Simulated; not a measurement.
# Rh4H4Pr4, PBE: a self-consistent calculation at fixed positions

Program: an electronic-structure code (development build), plane waves with its own PAW datasets. The cell is disordered. It was generated, and needn't be a real material.

## Input

Lengths are in Å, energies in eV and positions fractional. Keys for the starting density, mixing and convergence are left out.

```yaml
crystal:
  lattice:
    - [5.537231, -0.976234, -1.253558]
    - [0.032079, 7.928863, -0.241616]
    - [1.391434, 0.725368, 5.212769]
  atoms:
    - { symbol: Rh, position: [0.739518, 0.003407, 0.4027] }
    - { symbol: Rh, position: [0.114372, 0.807157, 0.116348] }
    - { symbol: Rh, position: [0.329408, 0.801604, 0.554058] }
    - { symbol: Rh, position: [0.760229, 0.340956, 0.240734] }
    - { symbol: H, position: [0.730166, 0.347313, 0.753661] }
    - { symbol: H, position: [0.90741, 0.236118, 0.669238] }
    - { symbol: H, position: [0.798483, 0.88722, 0.097105] }
    - { symbol: H, position: [0.147051, 0.9566, 0.727082] }
    - { symbol: Pr, position: [0.805981, 0.636578, 0.571614] }
    - { symbol: Pr, position: [0.248197, 0.445899, 0.849017] }
    - { symbol: Pr, position: [0.541576, 0.06489, 0.898488] }
    - { symbol: Pr, position: [0.246366, 0.181446, 0.387344] }
kpoints:
  mp_grid: { grid: [3, 3, 4], shift: [0.5, 0.5, 0.5] }
magnetization:
  spin_polarized: false
scf:
  occupations: { method: fermi_dirac }
  lower_state_search: "off"
hamiltonian:
  pseudopotentials: { kind: paw }
  xc: pbe
basis:
  ecutwfc: 420
```

## Result

- Free energy: -53410.3398 eV per cell, -4450.8616 eV per atom (its zero depends on the PAW datasets)
- Energy extrapolated to zero smearing: -53409.4491 eV per cell
- Valence electrons: 124
- k-points at the start of the run: 18
- Spin: not polarised

Electrons near each atom are the smooth valence density's integral over a sphere (radii in Å: Rh 1.40, H 0.66, Pr 1.40). The spheres may overlap, only waves up to 11 Å⁻¹ are summed, and the values aren't ionic charges.

| Atom | Electrons |
|---|---|
| Rh 1 | 16.13 |
| Rh 2 | 15.94 |
| Rh 3 | 16.09 |
| Rh 4 | 15.97 |
| H 5 | 0.58 |
| H 6 | 0.56 |
| H 7 | 0.59 |
| H 8 | 0.58 |
| Pr 9 | 10.38 |
| Pr 10 | 10.40 |
| Pr 11 | 10.44 |
| Pr 12 | 10.45 |

Long-wave Fourier components of the smooth valence density, as its integral over the cell times exp(-iG·r), in electrons:

| h k l | d, Å | Re | Im |
|---|---|---|---|
| 0 1 0 | 7.785 | 16.1 | 5.42 |
| 1 0 0 | 5.685 | -0.36 | 0.40 |
| 0 0 1 | 5.411 | -16.5 | -14.4 |
| 1 -1 0 | 4.990 | -26.1 | -8.14 |
| 0 1 1 | 4.689 | -17.6 | -15.9 |
| 1 1 0 | 4.274 | 8.48 | 7.45 |
| 0 1 -1 | 4.233 | 1.31 | 2.00 |
| 1 0 1 | 3.983 | 20.5 | -19.9 |
| 0 2 0 | 3.893 | -7.65 | 15.0 |
| 1 0 -1 | 3.858 | -9.86 | 2.88 |
| 1 -1 -1 | 3.747 | 7.30 | -14.4 |
| 1 -1 1 | 3.595 | -13.4 | -5.96 |
| 1 1 1 | 3.500 | 5.04 | -1.07 |
| 1 -2 0 | 3.485 | -14.9 | 13.9 |

This state isn't known to be the ground state.
